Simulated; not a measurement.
# BiC5O5, r2SCAN: a self-consistent calculation at fixed positions

Program: an electronic-structure code (development build), plane waves with its own PAW datasets. The system is an isolated atom, molecule or cluster in a periodic box.

## Input

Lengths are in Å, energies in eV and positions fractional. Keys for the starting density, mixing and convergence are left out.

```yaml
crystal:
  lattice:
    - [13.735821, 0.0, 0.0]
    - [0.0, 13.066821, 0.0]
    - [0.0, 0.0, 12.884179]
  atoms:
    - { symbol: Bi, position: [0.543912592, 0.507941827, 0.500082209], spin: 0.091 }
    - { symbol: C, position: [0.603773677, 0.620084467, 0.384994697], spin: 0.091 }
    - { symbol: O, position: [0.63192817, 0.672297388, 0.3288353], spin: 0.091 }
    - { symbol: C, position: [0.644651693, 0.392000634, 0.566463773], spin: 0.091 }
    - { symbol: O, position: [0.692253487, 0.327702612, 0.605402614], spin: 0.091 }
    - { symbol: C, position: [0.387893291, 0.51667353, 0.542426541], spin: 0.091 }
    - { symbol: O, position: [0.307746513, 0.51664636, 0.567015391], spin: 0.091 }
    - { symbol: C, position: [0.50707394, 0.403868485, 0.372909301], spin: 0.091 }
    - { symbol: O, position: [0.490473221, 0.345274429, 0.306401069], spin: 0.091 }
    - { symbol: C, position: [0.584946281, 0.611705736, 0.627546562], spin: 0.091 }
    - { symbol: O, position: [0.599222085, 0.668431481, 0.693598931], spin: 0.091 }
kpoints:
  mp_grid: { grid: [1, 1, 1], shift: [0.0, 0.0, 0.0] }
magnetization:
  spin_polarized: true
scf:
  occupations: { method: cold, width: 0.0388 }
hamiltonian:
  pseudopotentials: { kind: paw }
  xc: r2scan
basis:
  ecutwfc: 500
```

## Result

- Free energy: -16493.8892 eV per cell, -1499.4445 eV per atom (its zero depends on the PAW datasets)
- Energy extrapolated to zero smearing: -16493.8892 eV per cell
- Valence electrons: 65
- k-points at the start of the run: 1
- Spin: collinear
- Total spin moment of the cell: about 1.0 μB

Electrons near each atom are the smooth valence density's integral over a sphere (radii in Å: Bi 1.40, C 1.06, O 0.95). The spheres may overlap, only waves up to 11 Å⁻¹ are summed, and the values aren't ionic charges. The spin moments are the program's own, from other spheres that don't overlap.

| Atom | Electrons | Spin moment, μB |
|---|---|---|
| Bi 1 | 13.22 | 0.03 |
| C 2 | 5.29 | 0.02 |
| O 3 | 6.14 | 0.04 |
| C 4 | 4.68 | 0.04 |
| O 5 | 5.93 | 0.03 |
| C 6 | 4.85 | 0.02 |
| O 7 | 5.98 | 0.01 |
| C 8 | 4.73 | 0.06 |
| O 9 | 5.94 | 0.08 |
| C 10 | 4.86 | -0.03 |
| O 11 | 5.98 | -0.04 |

Long-wave Fourier components of the smooth valence density, as its integral over the cell times exp(-iG·r), in electrons:

| h k l | d, Å | Re | Im |
|---|---|---|---|
| 1 0 0 | 13.736 | -48.3 | 16.4 |
| 0 1 0 | 13.067 | -47.7 | 2.39 |
| 0 0 1 | 12.884 | -46.7 | 0.95 |
| 1 1 0 | 9.467 | 33.6 | -10.1 |
| 1 -1 0 | 9.467 | 38.4 | -4.85 |
| 1 0 1 | 9.397 | 32.9 | -6.65 |
| 1 0 -1 | 9.397 | 35.3 | -12.6 |
| 0 1 1 | 9.174 | 34.3 | -1.47 |
| 0 1 -1 | 9.174 | 39.4 | 1.49 |
| 1 1 1 | 7.629 | -23.9 | 8.79 |
| 1 1 -1 | 7.629 | -33.6 | 2.03 |
| 1 -1 1 | 7.629 | -32.2 | -3.26 |
| 1 -1 -1 | 7.629 | -20.5 | 9.24 |
| 2 0 0 | 6.868 | 15.3 | -23.8 |

This state isn't known to be the ground state.
